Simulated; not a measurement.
# Se2Au3In, revPBE: a self-consistent calculation at fixed positions

Program: an electronic-structure code (development build), plane waves with its own PAW datasets. The cell is a known structure type with other elements put in, at an estimated volume. It was generated, and needn't be a real material.

## Input

Lengths are in Å, energies in eV and positions fractional. Keys for the starting density, mixing and convergence are left out.

```yaml
crystal:
  lattice:
    - [5.944861, 0.0, 0.0]
    - [-2.97243, 5.148401, 0.0]
    - [0.0, 0.0, 4.877244]
  atoms:
    - { symbol: Se, position: [0.6667, 0.3333, 0.293] }
    - { symbol: Se, position: [0.3333, 0.6667, 0.707] }
    - { symbol: Au, position: [0.5, 0.0, 0.0] }
    - { symbol: Au, position: [0.0, 0.5, 0.0] }
    - { symbol: Au, position: [0.5, 0.5, 0.0] }
    - { symbol: In, position: [0.0, 0.0, 0.5] }
kpoints:
  mp_grid: { grid: [4, 4, 4], shift: [0.0, 0.0, 0.5] }
magnetization:
  spin_polarized: false
scf:
  occupations: { method: fermi_dirac }
  lower_state_search: "off"
hamiltonian:
  pseudopotentials: { kind: paw }
  xc: revpbe
basis:
  ecutwfc: 420
```

## Result

- Free energy: -56026.7738 eV per cell, -9337.7956 eV per atom (its zero depends on the PAW datasets)
- Energy extrapolated to zero smearing: -56026.7730 eV per cell
- Valence electrons: 102
- k-points at the start of the run: 20
- Spin: not polarised

Electrons near each atom are the smooth valence density's integral over a sphere (radii in Å: Se 1.40, Au 1.40, In 1.40). The spheres may overlap, only waves up to 11 Å⁻¹ are summed, and the values aren't ionic charges.

| Atom | Electrons |
|---|---|
| Se 1 | 15.88 |
| Se 2 | 15.88 |
| Au 3 | 18.25 |
| Au 4 | 18.25 |
| Au 5 | 18.25 |
| In 6 | 11.18 |

Long-wave Fourier components of the smooth valence density, as its integral over the cell times exp(-iG·r), in electrons:

| h k l | d, Å | Re | Im |
|---|---|---|---|
| 1 0 0 | 5.148 | -19.4 | 0.00 |
| 0 1 0 | 5.148 | -19.4 | 0.00 |
| 1 -1 0 | 5.148 | -19.4 | 0.00 |
| 0 0 1 | 4.877 | 29.4 | 0.00 |
| 1 0 1 | 3.541 | 1.31 | 0.00 |
| 1 0 -1 | 3.541 | -38.5 | 0.00 |
| 0 1 1 | 3.541 | -38.5 | 0.00 |
| 0 1 -1 | 3.541 | 1.31 | 0.00 |
| 1 -1 1 | 3.541 | -38.5 | 0.00 |
| 1 -1 -1 | 3.541 | 1.31 | 0.00 |
| 1 1 0 | 2.972 | 17.4 | 0.00 |
| 2 -1 0 | 2.972 | 17.4 | 0.00 |
| 1 -2 0 | 2.972 | 17.4 | 0.00 |
| 2 0 0 | 2.574 | 26.9 | 0.00 |

This state isn't known to be the ground state.
